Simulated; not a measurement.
# FeCr, PBE: a self-consistent calculation at fixed positions

Program: an electronic-structure code (development build), plane waves with its own PAW datasets. The cell is a known structure type with other elements put in, at an estimated volume, with no exact symmetry. It was generated, and needn't be a real material.

## Input

Lengths are in Å, energies in eV and positions fractional. Keys for the starting density, mixing and convergence are left out.

```yaml
crystal:
  lattice:
    - [2.62107313, -0.00923775, -0.08920589]
    - [-1.34016458, 2.33406009, 0.07235796]
    - [0.10365828, 0.06609987, 4.32466737]
  atoms:
    - { symbol: Fe, position: [0.36936908, 0.702074285, 0.259989885], spin: 3.92, spin_axis: [-0.38975, -0.1248, 0.91243] }
    - { symbol: Cr, position: [0.679296238, 0.344594697, 0.761611815], spin: 2.94, spin_axis: [0.99103, -0.03374, -0.12928] }
kpoints:
  mp_grid: { grid: [8, 8, 4], shift: [0.5, 0.5, 0.5] }
magnetization:
  noncollinear: true
  spin_orbit: false
scf:
  occupations: { method: methfessel_paxton, width: 0.0629 }
hamiltonian:
  pseudopotentials: { kind: paw }
  xc: pbe
basis:
  ecutwfc: 420
```

## Result

The moments were held by a constraint that the input above leaves out: spin_locking {"lock_directions": true}.

- Free energy: -7857.3993 eV per cell, -3928.6996 eV per atom (its zero depends on the PAW datasets)
- Energy extrapolated to zero smearing: -7857.3994 eV per cell
- Valence electrons: 30
- k-points at the start of the run: 128
- Spin: spinor wavefunctions
- Total spin moment of the cell: about (-0.5, -0.3, 1.9) μB

Electrons near each atom are the smooth valence density's integral over a sphere (radii in Å: Fe 1.40, Cr 1.40). The spheres may overlap, only waves up to 11 Å⁻¹ are summed, and the values aren't ionic charges. The spin moments are the program's own, under a smooth weight round each atom that overlaps its neighbours', so an atom can show some of a neighbour's spin and they needn't add up to the total.

| Atom | Electrons | Spin moment (x, y, z), μB |
|---|---|---|
| Fe 1 | 15.70 | -0.78, -0.25, 1.83 |
| Cr 2 | 13.51 | 0.25, -0.01, -0.03 |

Long-wave Fourier components of the smooth valence density, as its integral over the cell times exp(-iG·r), in electrons:

| h k l | d, Å | Re | Im |
|---|---|---|---|
| 0 0 1 | 4.325 | -0.01 | -2.08 |
| 0 1 0 | 2.329 | -7.10 | 2.83 |
| 1 -1 0 | 2.301 | -8.52 | 1.74 |
| 1 0 0 | 2.269 | -9.57 | -0.14 |
| 0 0 2 | 2.162 | -15.9 | 2.16 |
| 0 1 1 | 2.074 | 13.7 | -2.16 |
| 1 -1 -1 | 2.050 | -13.1 | -1.73 |
| 0 1 -1 | 2.028 | -13.6 | 0.29 |
| 1 -1 1 | 2.013 | 12.9 | -0.03 |
| 1 0 1 | 2.013 | -11.9 | 3.71 |
| 1 0 -1 | 2.005 | 12.1 | -2.07 |
| 0 1 2 | 1.606 | 4.51 | -2.74 |
| 1 -1 -2 | 1.593 | 5.74 | -0.59 |
| 1 0 2 | 1.569 | 6.27 | -0.55 |
